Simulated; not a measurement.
# Ce4Ag4Ge4, PBE: a self-consistent calculation at fixed positions

Program: an electronic-structure code (development build), plane waves with its own PAW datasets. The cell matches entry 1509188 of the Crystallography Open Database, at 1.018 times its volume per atom.

## Input

Lengths are in Å, energies in eV and positions fractional. Keys for the starting density, mixing and convergence are left out.

```yaml
crystal:
  lattice:
    - [2.28547588, 3.95855769, 0.0]
    - [-2.28547588, 3.95855769, 7.75619359]
    - [4.57095177, 0.0, 7.75619359]
  atoms:
    - { symbol: Ce, position: [0.375, 0.625, 0.625], spin: 1.0 }
    - { symbol: Ce, position: [0.875, 0.125, 0.125], spin: 1.0 }
    - { symbol: Ce, position: [0.125, 0.875, 0.875], spin: 1.0 }
    - { symbol: Ce, position: [0.625, 0.375, 0.375], spin: 1.0 }
    - { symbol: Ag, position: [0.4974, 0.1693, 0.8359], spin: 0.0 }
    - { symbol: Ag, position: [0.9974, 0.6693, 0.3359], spin: 0.0 }
    - { symbol: Ag, position: [0.24735, 0.08595, 0.41925], spin: 0.0 }
    - { symbol: Ag, position: [0.74735, 0.58595, 0.91925], spin: 0.0 }
    - { symbol: Ge, position: [0.27265, 0.39405, 0.06065], spin: 0.0 }
    - { symbol: Ge, position: [0.77265, 0.89405, 0.56065], spin: 0.0 }
    - { symbol: Ge, position: [0.0226, 0.3107, 0.644], spin: 0.0 }
    - { symbol: Ge, position: [0.5226, 0.8107, 0.144], spin: 0.0 }
kpoints:
  mp_grid: { grid: [4, 3, 3], shift: [0.0, 0.0, 0.0] }
magnetization:
  spin_polarized: true
scf:
  occupations: { method: gaussian, width: 0.0225 }
hamiltonian:
  pseudopotentials: { kind: paw }
  xc: pbe
basis:
  ecutwfc: 420
```

## Result

- Free energy: -73850.6092 eV per cell, -6154.2174 eV per atom (its zero depends on the PAW datasets)
- Energy extrapolated to zero smearing: -73850.6081 eV per cell
- Valence electrons: 180
- k-points at the start of the run: 19
- Spin: collinear
- Total spin moment of the cell: about 4.0 μB

Electrons near each atom are the smooth valence density's integral over a sphere (radii in Å: Ce 1.40, Ag 1.40, Ge 1.40). The spheres may overlap, only waves up to 11 Å⁻¹ are summed, and the values aren't ionic charges. The spin moments are the program's own, from other spheres that don't overlap.

| Atom | Electrons | Spin moment, μB |
|---|---|---|
| Ce 1 | 9.31 | 0.91 |
| Ce 2 | 9.31 | 0.91 |
| Ce 3 | 9.32 | 0.91 |
| Ce 4 | 9.32 | 0.91 |
| Ag 5 | 18.18 | 0.00 |
| Ag 6 | 18.18 | 0.00 |
| Ag 7 | 18.18 | 0.00 |
| Ag 8 | 18.18 | 0.00 |
| Ge 9 | 12.97 | -0.02 |
| Ge 10 | 12.97 | -0.02 |
| Ge 11 | 12.97 | -0.02 |
| Ge 12 | 12.97 | -0.02 |

Long-wave Fourier components of the smooth valence density, as its integral over the cell times exp(-iG·r), in electrons:

| h k l | d, Å | Re | Im |
|---|---|---|---|
| 0 1 -1 | 3.959 | -25.4 | 0.02 |
| 1 0 1 | 3.959 | -25.4 | -0.02 |
| 1 1 0 | 3.959 | -25.4 | 0.00 |
| 0 2 2 | 3.878 | 69.8 | 20.1 |
| 0 0 2 | 3.526 | 12.0 | 13.3 |
| 1 1 2 | 3.526 | -12.0 | -13.3 |
| 0 2 0 | 3.526 | -12.0 | -13.3 |
| 1 -1 0 | 3.526 | 12.0 | -13.3 |
| 1 0 -1 | 3.526 | -12.0 | 13.3 |
| 1 2 1 | 3.526 | 12.0 | 13.3 |
| 0 1 3 | 2.770 | -54.8 | -8.46 |
| 1 2 3 | 2.770 | -54.8 | -8.46 |
| 0 3 1 | 2.770 | -54.8 | -8.43 |
| 1 -2 -1 | 2.770 | -54.8 | 8.43 |

This state isn't known to be the ground state. An open f shell has many self-consistent states, and a run often ends in a higher one.
